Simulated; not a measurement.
# ReF6K2, PBE: a self-consistent calculation at fixed positions

Program: an electronic-structure code (development build), plane waves with its own PAW datasets. The cell is a known structure type with other elements put in, then strained and with its atoms displaced. It was generated, and needn't be a real material. It carries a charge of +1 e.

## Input

Lengths are in Å, energies in eV and positions fractional. Keys for the starting density, mixing and convergence are left out.

```yaml
crystal:
  lattice:
    - [2.936582, 5.090845, -0.01507]
    - [-2.948365, 5.097647, -0.007411]
    - [-0.00603, -0.010218, 4.635693]
  atoms:
    - { symbol: Re, position: [0.997314, 0.996865, 0.982452] }
    - { symbol: F, position: [0.338015, 0.870103, 0.220107] }
    - { symbol: F, position: [0.837865, 0.287083, 0.224294] }
    - { symbol: F, position: [0.868814, 0.824081, 0.228937] }
    - { symbol: F, position: [0.129137, 0.18935, 0.805018] }
    - { symbol: F, position: [0.200559, 0.672658, 0.792942] }
    - { symbol: F, position: [0.714719, 0.103731, 0.728075] }
    - { symbol: K, position: [0.292051, 0.341704, 0.308777] }
    - { symbol: K, position: [0.660671, 0.673833, 0.705349] }
kpoints:
  mp_grid: { grid: [4, 4, 4], shift: [0.5, 0.0, 0.0] }
magnetization:
  spin_polarized: false
scf:
  occupations: { method: fermi_dirac, width: 0.0968 }
  lower_state_search: "off"
hamiltonian:
  pseudopotentials: { kind: paw }
  xc: pbe
total_charge: 1
basis:
  ecutwfc: 420
```

## Result

- Free energy: -18804.3335 eV per cell, -2089.3704 eV per atom (its zero depends on the PAW datasets)
- Energy extrapolated to zero smearing: -18804.1571 eV per cell
- Valence electrons: 74
- k-points at the start of the run: 32
- Spin: not polarised

Electrons near each atom are the smooth valence density's integral over a sphere (radii in Å: Re 1.40, F 0.96, K 1.40). The spheres may overlap, only waves up to 11 Å⁻¹ are summed, and the values aren't ionic charges.

| Atom | Electrons |
|---|---|
| Re 1 | 14.48 |
| F 2 | 6.66 |
| F 3 | 6.73 |
| F 4 | 6.70 |
| F 5 | 6.74 |
| F 6 | 6.72 |
| F 7 | 6.72 |
| K 8 | 7.80 |
| K 9 | 7.80 |

Long-wave Fourier components of the smooth valence density, as the integral over the cell of the density times exp(-iG·r), in electrons:

| h k l | d, Å | Re | Im |
|---|---|---|---|
| 0 1 0 | 5.101 | 14.8 | 0.64 |
| 1 1 0 | 5.094 | 11.7 | -0.60 |
| 1 0 0 | 5.091 | 15.2 | -0.49 |
| 0 0 1 | 4.636 | 12.6 | 0.87 |
| 1 1 -1 | 3.436 | 11.5 | -4.52 |
| 1 0 -1 | 3.435 | 14.5 | -2.23 |
| 0 1 1 | 3.431 | 9.11 | 1.24 |
| 0 1 -1 | 3.431 | 12.9 | 0.96 |
| 1 1 1 | 3.421 | 11.7 | 0.01 |
| 1 0 1 | 3.420 | 10.9 | -2.65 |
| 1 2 0 | 2.944 | 6.69 | 0.46 |
| 1 -1 0 | 2.942 | 7.82 | 7.45 |
| 2 1 0 | 2.938 | 6.68 | 4.62 |
| 0 2 0 | 2.550 | -10.2 | -0.48 |

This state isn't known to be the ground state.
